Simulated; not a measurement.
# Lu5MoSb2, PBE: a self-consistent calculation at fixed positions

Program: an electronic-structure code (development build), plane waves with its own PAW datasets. The cell is a crystal's, with a point defect. It was generated, and needn't be a real material.

## Input

Lengths are in Å, energies in eV and positions fractional. Keys for the starting density, mixing and convergence are left out.

```yaml
crystal:
  lattice:
    - [4.087925, 7.263583, -0.164256]
    - [-3.954288, 7.186428, -0.204038]
    - [0.021372, -0.114236, 4.261197]
  atoms:
    - { symbol: Lu, position: [0.743063, 0.01148, 0.9811] }
    - { symbol: Lu, position: [0.986618, 0.263108, 0.075386] }
    - { symbol: Mo, position: [0.938227, 0.03406, 0.493611] }
    - { symbol: Lu, position: [0.578016, 0.417199, 0.524305] }
    - { symbol: Lu, position: [0.420435, 0.06016, 0.4815] }
    - { symbol: Lu, position: [0.999549, 0.599938, 0.568168] }
    - { symbol: Sb, position: [0.337721, 0.314304, 0.000617] }
    - { symbol: Sb, position: [0.650691, 0.715672, 0.03584] }
kpoints:
  mp_grid: { grid: [3, 3, 4], shift: [0.0, 0.0, 0.0] }
magnetization:
  spin_polarized: false
scf:
  occupations: { method: fermi_dirac }
  lower_state_search: "off"
hamiltonian:
  pseudopotentials: { kind: paw }
  xc: pbe
basis:
  ecutwfc: 420
```

## Result

- Free energy: -91587.1648 eV per cell, -11448.3956 eV per atom (its zero depends on the PAW datasets)
- Energy extrapolated to zero smearing: -91587.0386 eV per cell
- Valence electrons: 169
- k-points at the start of the run: 19
- Spin: not polarised

Electrons near each atom are the smooth valence density's integral over a sphere (radii in Å: Lu 1.40, Mo 1.40, Sb 1.40). The spheres may overlap, only waves up to 11 Å⁻¹ are summed, and the values aren't ionic charges.

| Atom | Electrons |
|---|---|
| Lu 1 | 23.11 |
| Lu 2 | 22.83 |
| Mo 3 | 12.55 |
| Lu 4 | 22.72 |
| Lu 5 | 22.90 |
| Lu 6 | 22.71 |
| Sb 7 | 13.38 |
| Sb 8 | 13.20 |

Long-wave Fourier components of the smooth valence density, as its integral over the cell times exp(-iG·r), in electrons:

| h k l | d, Å | Re | Im |
|---|---|---|---|
| 1 1 0 | 7.216 | -22.2 | 14.5 |
| 1 0 0 | 7.082 | 1.20 | 29.1 |
| 0 1 0 | 6.968 | 8.10 | -32.8 |
| 0 0 1 | 4.257 | -8.16 | -0.72 |
| 2 1 0 | 4.164 | -5.44 | 16.9 |
| 1 2 0 | 4.094 | -17.3 | -6.19 |
| 1 -1 0 | 4.020 | 5.22 | 4.12 |
| 1 1 -1 | 3.753 | 10.4 | -7.03 |
| 0 1 -1 | 3.690 | 25.2 | -1.66 |
| 1 0 -1 | 3.675 | 14.0 | 16.6 |
| 1 0 1 | 3.623 | 9.94 | 15.6 |
| 2 2 0 | 3.608 | 9.41 | -7.57 |
| 1 1 1 | 3.585 | -24.2 | -7.05 |
| 0 1 1 | 3.578 | 4.61 | -17.1 |

This state isn't known to be the ground state.
